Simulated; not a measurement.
# Mg2Sb2Ba, a composed functional: a self-consistent calculation at fixed positions

Program: an electronic-structure code (development build), plane waves with its own PAW datasets. The cell matches entry 7221202 of the Crystallography Open Database, at 1.024 times its volume per atom.

## Input

Lengths are in Å, energies in eV and positions fractional. Keys for the starting density, mixing and convergence are left out.

```yaml
crystal:
  lattice:
    - [2.403688, 4.163309, 0.0]
    - [-2.403688, 4.163309, 0.0]
    - [0.0, 0.0, 8.163469]
  atoms:
    - { symbol: Mg, position: [0.3333, 0.3334, 0.6247] }
    - { symbol: Mg, position: [0.6667, 0.6666, 0.3753] }
    - { symbol: Sb, position: [0.3333, 0.3334, 0.268] }
    - { symbol: Sb, position: [0.6667, 0.6666, 0.732] }
    - { symbol: Ba, position: [0.0, 0.0, 0.0] }
kpoints:
  mp_grid: { grid: [3, 3, 1], shift: [0, 0, 0] }
magnetization:
  spin_polarized: false
scf:
  occupations: { method: fermi_dirac, width: 0.0257 }
hamiltonian:
  pseudopotentials: { kind: paw }
  xc:
    exchange: pbe
    correlation: pbe
    exx: { coeff: 0.151, omega: 0.311 }
basis:
  ecutwfc: 420
```

## Result

The hybrid ran on the mesh above. Its free energy and density were then corrected to a 4×4×3 mesh, by adding the change that a PBE run showed between the two meshes.

- Free energy: -22778.6788 eV per cell, -4555.7358 eV per atom (its zero depends on the PAW datasets)
- Valence electrons: 60
- k-points at the start of the run: 4
- Spin: not polarised

Electrons near each atom are the smooth valence density's integral over a sphere (radii in Å: Mg 1.40, Sb 1.40, Ba 1.40). The spheres may overlap, only waves up to 11 Å⁻¹ are summed, and the values aren't ionic charges.

| Atom | Electrons |
|---|---|
| Mg 1 | 8.85 |
| Mg 2 | 8.85 |
| Sb 3 | 13.25 |
| Sb 4 | 13.25 |
| Ba 5 | 7.35 |

Long-wave Fourier components of the smooth valence density, as its integral over the cell times exp(-iG·r), in electrons:

| h k l | d, Å | Re | Im |
|---|---|---|---|
| 0 0 1 | 8.164 | -8.01 | 0.00 |
| 0 1 0 | 4.163 | -13.9 | 0.00 |
| 1 0 0 | 4.163 | -13.8 | 0.00 |
| 1 1 0 | 4.163 | -13.8 | 0.00 |
| 0 0 2 | 4.082 | -16.3 | 0.00 |
| 0 1 1 | 3.709 | 2.69 | 0.00 |
| 0 1 -1 | 3.709 | 20.0 | 0.00 |
| 1 0 1 | 3.709 | 2.68 | 0.00 |
| 1 0 -1 | 3.709 | 20.0 | 0.00 |
| 1 1 1 | 3.709 | 20.0 | 0.00 |
| 1 1 -1 | 3.709 | 2.68 | 0.00 |
| 0 1 2 | 2.915 | 2.96 | 0.00 |
| 0 1 -2 | 2.915 | 20.4 | 0.00 |
| 1 0 2 | 2.915 | 2.94 | 0.00 |

This state isn't known to be the ground state.
